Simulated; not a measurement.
# Ag4Hg2S4, r2SCAN: a self-consistent calculation at fixed positions

Program: an electronic-structure code (development build), plane waves with its own PAW datasets. The cell is a slab in vacuum. It was generated, and needn't be a real material.

## Input

Lengths are in Å, energies in eV and positions fractional. Keys for the starting density, mixing and convergence are left out.

```yaml
crystal:
  lattice:
    - [6.56474, 0.0, 0.0]
    - [0.086596, -8.215648, 0.0]
    - [0.0, 0.0, 14.9524]
  atoms:
    - { symbol: Ag, position: [0.388267, 0.154786, 0.033705] }
    - { symbol: Ag, position: [0.957801, 0.655234, 0.241888] }
    - { symbol: Ag, position: [0.455347, 0.85857, 0.244888] }
    - { symbol: Ag, position: [0.890618, 0.351173, 0.03757] }
    - { symbol: Hg, position: [0.931995, 0.00576, 0.141109] }
    - { symbol: Hg, position: [0.416064, 0.506397, 0.136677] }
    - { symbol: S, position: [0.126751, 0.380137, 0.194789] }
    - { symbol: S, position: [0.220708, 0.87027, 0.082071] }
    - { symbol: S, position: [0.718967, 0.635711, 0.081969] }
    - { symbol: S, position: [0.629821, 0.138523, 0.197597] }
kpoints:
  mp_grid: { grid: [3, 3, 1], shift: [0.5, 0.5, 0.0] }
magnetization:
  spin_polarized: false
scf:
  occupations: { method: gaussian, width: 0.0332 }
  lower_state_search: "off"
hamiltonian:
  pseudopotentials: { kind: paw }
  xc: r2scan
basis:
  ecutwfc: 500
```

## Result

- Free energy: -61690.4574 eV per cell, -6169.0457 eV per atom (its zero depends on the PAW datasets)
- Energy extrapolated to zero smearing: -61690.4574 eV per cell
- Valence electrons: 140
- k-points at the start of the run: 5
- Spin: not polarised

Electrons near each atom are the smooth valence density's integral over a sphere (radii in Å: Ag 1.40, Hg 1.40, S 1.32). The spheres may overlap, only waves up to 11 Å⁻¹ are summed, and the values aren't ionic charges.

| Atom | Electrons |
|---|---|
| Ag 1 | 17.79 |
| Ag 2 | 17.82 |
| Ag 3 | 17.79 |
| Ag 4 | 17.81 |
| Hg 5 | 18.63 |
| Hg 6 | 18.64 |
| S 7 | 5.24 |
| S 8 | 5.20 |
| S 9 | 5.18 |
| S 10 | 5.17 |

Long-wave Fourier components of the smooth valence density, as its integral over the cell times exp(-iG·r), in electrons:

| h k l | d, Å | Re | Im |
|---|---|---|---|
| 0 0 1 | 14.952 | 77.1 | -92.3 |
| 0 1 0 | 8.216 | 0.37 | -0.22 |
| 0 0 2 | 7.476 | -12.6 | -70.2 |
| 0 1 1 | 7.200 | 17.0 | -22.8 |
| 0 1 -1 | 7.200 | -19.2 | -21.1 |
| 1 0 0 | 6.564 | 1.06 | -1.95 |
| 1 0 1 | 6.011 | -0.39 | -2.67 |
| 1 0 -1 | 6.011 | 1.61 | -0.07 |
| 0 1 2 | 5.529 | -9.67 | -40.2 |
| 0 1 -2 | 5.529 | 5.55 | -42.8 |
| 1 1 0 | 5.155 | -6.41 | -3.47 |
| 1 -1 0 | 5.102 | -7.14 | -3.53 |
| 0 0 3 | 4.984 | -15.0 | -8.93 |
| 1 0 2 | 4.933 | -2.13 | -2.27 |

This state isn't known to be the ground state.
